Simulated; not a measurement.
# HLa, r2SCAN: a self-consistent calculation at fixed positions

Program: an electronic-structure code (development build), plane waves with its own PAW datasets. The cell is a known structure type with other elements put in, then strained and with its atoms displaced. It was generated, and needn't be a real material.

## Input

Lengths are in Å, energies in eV and positions fractional. Keys for the starting density, mixing and convergence are left out.

```yaml
crystal:
  lattice:
    - [3.294673, -0.014371, -0.008707]
    - [-0.014371, 3.425135, -0.031651]
    - [-0.008707, -0.031651, 3.353447]
  atoms:
    - { symbol: H, position: [0.037336, 0.971462, 0.007871] }
    - { symbol: La, position: [0.50747, 0.494917, 0.408524] }
kpoints:
  mp_grid: { grid: [6, 5, 5], shift: [0.5, 0.0, 0.5] }
magnetization:
  spin_polarized: false
scf:
  occupations: { method: fermi_dirac }
  lower_state_search: "off"
hamiltonian:
  pseudopotentials: { kind: paw }
  xc: r2scan
basis:
  ecutwfc: 500
```

## Result

- Free energy: -6280.5811 eV per cell, -3140.2906 eV per atom (its zero depends on the PAW datasets)
- Energy extrapolated to zero smearing: -6280.5424 eV per cell
- Valence electrons: 12
- k-points at the start of the run: 75
- Spin: not polarised

Electrons near each atom are the smooth valence density's integral over a sphere (radii in Å: H 0.66, La 1.40). The spheres may overlap, only waves up to 11 Å⁻¹ are summed, and the values aren't ionic charges.

| Atom | Electrons |
|---|---|
| H 1 | 0.58 |
| La 2 | 8.38 |

Long-wave Fourier components of the smooth valence density, as its integral over the cell times exp(-iG·r), in electrons:

| h k l | d, Å | Re | Im |
|---|---|---|---|
| 0 1 0 | 3.425 | -4.18 | -0.01 |
| 0 0 1 | 3.353 | -3.19 | -2.66 |
| 1 0 0 | 3.295 | -3.84 | 0.02 |
| 0 1 -1 | 2.419 | 2.71 | -1.15 |
| 1 -1 0 | 2.385 | 2.94 | -0.43 |
| 0 1 1 | 2.374 | 2.54 | 1.42 |
| 1 1 0 | 2.364 | 2.94 | -0.07 |
| 1 0 -1 | 2.356 | 2.44 | -1.45 |
| 1 0 1 | 2.344 | 2.50 | 0.98 |
| 1 -1 1 | 1.952 | -0.70 | -0.74 |
| 1 1 -1 | 1.948 | -0.58 | 0.65 |
| 1 -1 -1 | 1.935 | -0.53 | 0.55 |
| 1 1 1 | 1.917 | -0.54 | -0.61 |
| 0 2 0 | 1.712 | 0.95 | 0.15 |

This state isn't known to be the ground state.
